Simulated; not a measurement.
# SrIrO3, LDA: a self-consistent calculation at fixed positions

Program: an electronic-structure code (development build), plane waves with its own PAW datasets. The cell is a crystal's, with a point defect. It was generated, and needn't be a real material.

## Input

Lengths are in Å, energies in eV and positions fractional. Keys for the starting density, mixing and convergence are left out.

```yaml
crystal:
  lattice:
    - [3.975886, 0.028169, 0.114477]
    - [0.028169, 3.872331, 0.057726]
    - [0.114477, 0.057726, 4.110396]
  atoms:
    - { symbol: Sr, position: [0.497087, 0.502377, 0.499132] }
    - { symbol: Ir, position: [0.006149, 0.007609, 0.003421] }
    - { symbol: O, position: [0.995976, 0.498233, 0.008335] }
    - { symbol: O, position: [0.492388, 0.995405, 0.992807] }
    - { symbol: O, position: [0.989908, 0.000559, 0.495376] }
kpoints:
  mp_grid: { grid: [5, 5, 5], shift: [0.5, 0.0, 0.0] }
magnetization:
  spin_polarized: false
scf:
  occupations: { method: fermi_dirac, width: 0.0789 }
hamiltonian:
  pseudopotentials: { kind: paw }
  xc: lda
basis:
  ecutwfc: 420
```

## Result

- Free energy: -16773.8122 eV per cell, -3354.7624 eV per atom (its zero depends on the PAW datasets)
- Energy extrapolated to zero smearing: -16773.7649 eV per cell
- Valence electrons: 45
- k-points at the start of the run: 63
- Spin: not polarised

Electrons near each atom are the smooth valence density's integral over a sphere (radii in Å: Sr 1.40, Ir 1.40, O 0.95). The spheres may overlap, only waves up to 11 Å⁻¹ are summed, and the values aren't ionic charges.

| Atom | Electrons |
|---|---|
| Sr 1 | 8.02 |
| Ir 2 | 16.57 |
| O 3 | 5.75 |
| O 4 | 5.71 |
| O 5 | 5.66 |

Long-wave Fourier components of the smooth valence density, as the integral over the cell of the density times exp(-iG·r), in electrons:

| h k l | d, Å | Re | Im |
|---|---|---|---|
| 0 0 1 | 4.104 | 11.2 | -0.48 |
| 1 0 0 | 3.971 | 11.1 | -0.36 |
| 0 1 0 | 3.871 | 11.0 | -0.40 |
| 1 0 1 | 2.938 | 9.66 | -1.42 |
| 0 1 1 | 2.857 | 9.28 | -0.29 |
| 1 1 0 | 2.790 | 9.02 | -1.01 |
| 0 1 -1 | 2.777 | 8.95 | -0.53 |
| 1 0 -1 | 2.777 | 8.90 | 0.07 |
| 1 -1 0 | 2.754 | 8.88 | 0.36 |
| 1 1 1 | 2.375 | -6.84 | -1.59 |
| 1 -1 1 | 2.307 | -6.60 | -0.65 |
| 1 -1 -1 | 2.267 | -6.49 | -0.14 |
| 1 1 -1 | 2.246 | -6.43 | -0.99 |
| 0 0 2 | 2.052 | 17.6 | -0.09 |

This state isn't known to be the ground state.
